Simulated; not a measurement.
# O2SeSm2, PBE: a self-consistent calculation at fixed positions

Program: an electronic-structure code (development build), plane waves with its own PAW datasets. The cell matches entry 2310834 of the Crystallography Open Database, at 1.025 times its volume per atom.

## Input

Lengths are in Å, energies in eV and positions fractional. Keys for the starting density, mixing and convergence are left out.

```yaml
crystal:
  lattice:
    - [3.948762, 0.0, 0.0]
    - [-1.974381, 3.419733, 0.0]
    - [0.0, 0.0, 6.969827]
  atoms:
    - { symbol: O, position: [0.3333, 0.6667, 0.62] }
    - { symbol: O, position: [0.6667, 0.3333, 0.38] }
    - { symbol: Se, position: [0.0, 0.0, 0.0] }
    - { symbol: Sm, position: [0.3333, 0.6667, 0.29] }
    - { symbol: Sm, position: [0.6667, 0.3333, 0.71] }
kpoints:
  mp_grid: { grid: [5, 5, 3], shift: [0.0, 0.0, 0.0] }
magnetization:
  spin_polarized: false
scf:
  occupations: { method: fermi_dirac }
  lower_state_search: "off"
hamiltonian:
  pseudopotentials: { kind: paw }
  xc: pbe
basis:
  ecutwfc: 420
```

## Result

- Free energy: -23093.6638 eV per cell, -4618.7328 eV per atom (its zero depends on the PAW datasets)
- Energy extrapolated to zero smearing: -23092.9403 eV per cell
- Valence electrons: 60
- k-points at the start of the run: 24
- Spin: not polarised

Electrons near each atom are the smooth valence density's integral over a sphere (radii in Å: O 0.95, Se 1.40, Sm 1.40). The spheres may overlap, only waves up to 11 Å⁻¹ are summed, and the values aren't ionic charges.

| Atom | Electrons |
|---|---|
| O 1 | 5.66 |
| O 2 | 5.66 |
| Se 3 | 15.08 |
| Sm 4 | 13.73 |
| Sm 5 | 13.73 |

Long-wave Fourier components of the smooth valence density, as its integral over the cell times exp(-iG·r), in electrons:

| h k l | d, Å | Re | Im |
|---|---|---|---|
| 0 0 1 | 6.970 | -0.43 | 0.00 |
| 0 0 2 | 3.485 | -4.70 | 0.00 |
| 0 1 0 | 3.420 | -2.83 | 0.00 |
| 1 0 0 | 3.420 | -2.83 | 0.00 |
| 1 -1 0 | 3.420 | -2.84 | 0.00 |
| 0 1 1 | 3.070 | 26.1 | 0.00 |
| 0 1 -1 | 3.070 | 7.31 | 0.00 |
| 1 0 1 | 3.070 | 7.31 | 0.00 |
| 1 0 -1 | 3.070 | 26.1 | 0.00 |
| 1 -1 1 | 3.070 | 26.1 | 0.00 |
| 1 -1 -1 | 3.070 | 7.32 | 0.00 |
| 0 1 2 | 2.441 | 16.0 | 0.00 |
| 0 1 -2 | 2.441 | 14.2 | 0.00 |
| 1 0 2 | 2.441 | 14.2 | 0.00 |

This state isn't known to be the ground state.
